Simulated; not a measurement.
# ZrRb2Cl6, PBE0: a self-consistent calculation at fixed positions

Program: an electronic-structure code (development build), plane waves with its own PAW datasets. The cell is strained, with displaced atoms. It was generated, and needn't be a real material.

## Input

Lengths are in Å, energies in eV and positions fractional. Keys for the starting density, mixing and convergence are left out.

```yaml
crystal:
  lattice:
    - [0.136238, 5.063078, 5.328686]
    - [5.223339, 0.244787, 5.220137]
    - [5.244617, 4.975808, 0.223509]
  atoms:
    - { symbol: Zr, position: [0.991153, 0.999235, 0.001106] }
    - { symbol: Rb, position: [0.263956, 0.241519, 0.24368] }
    - { symbol: Rb, position: [0.751481, 0.746267, 0.74635] }
    - { symbol: Cl, position: [0.758821, 0.246492, 0.239851] }
    - { symbol: Cl, position: [0.240797, 0.763801, 0.234972] }
    - { symbol: Cl, position: [0.244672, 0.753565, 0.755178] }
    - { symbol: Cl, position: [0.757021, 0.245977, 0.765294] }
    - { symbol: Cl, position: [0.242182, 0.243753, 0.753791] }
    - { symbol: Cl, position: [0.756396, 0.763072, 0.241635] }
kpoints:
  mp_grid: { grid: [2, 2, 2], shift: [0, 0, 0] }
magnetization:
  spin_polarized: false
scf:
  occupations: { method: fermi_dirac }
hamiltonian:
  pseudopotentials: { kind: paw }
  xc: pbe0
basis:
  ecutwfc: 420
```

## Result

The hybrid ran on the mesh above. Its free energy and density were then corrected to a 3×3×3 mesh, by adding the change that a PBE run showed between the two meshes.

- Free energy: -17225.5446 eV per cell, -1913.9494 eV per atom (its zero depends on the PAW datasets)
- Valence electrons: 72
- k-points at the start of the run: 8
- Spin: not polarised

Electrons near each atom are the smooth valence density's integral over a sphere (radii in Å: Zr 1.40, Rb 1.40, Cl 1.28). The spheres may overlap, only waves up to 11 Å⁻¹ are summed, and the values aren't ionic charges.

| Atom | Electrons |
|---|---|
| Zr 1 | 10.01 |
| Rb 2 | 7.44 |
| Rb 3 | 7.44 |
| Cl 4 | 6.26 |
| Cl 5 | 6.30 |
| Cl 6 | 6.26 |
| Cl 7 | 6.33 |
| Cl 8 | 6.25 |
| Cl 9 | 6.28 |

Long-wave Fourier components of the smooth valence density, as the integral over the cell of the density times exp(-iG·r), in electrons:

| h k l | d, Å | Re | Im |
|---|---|---|---|
| 1 1 1 | 6.089 | 12.0 | 0.41 |
| 1 0 0 | 5.878 | 10.5 | 0.47 |
| 0 0 1 | 5.740 | 11.6 | -0.03 |
| 0 1 0 | 5.701 | 11.1 | 0.00 |
| 0 1 1 | 5.163 | 6.99 | -1.55 |
| 1 1 0 | 5.153 | 7.01 | 0.47 |
| 1 0 1 | 4.888 | 6.99 | 0.84 |
| 1 2 1 | 3.686 | 8.42 | 0.72 |
| 2 1 1 | 3.668 | 8.47 | 0.58 |
| 1 0 -1 | 3.610 | 8.26 | 0.02 |
| 1 1 2 | 3.604 | 8.44 | 1.01 |
| 1 -1 0 | 3.497 | 8.08 | -0.51 |
| 0 1 -1 | 3.436 | 8.13 | 0.56 |
| 2 2 1 | 3.180 | 5.06 | 0.71 |

This state isn't known to be the ground state.
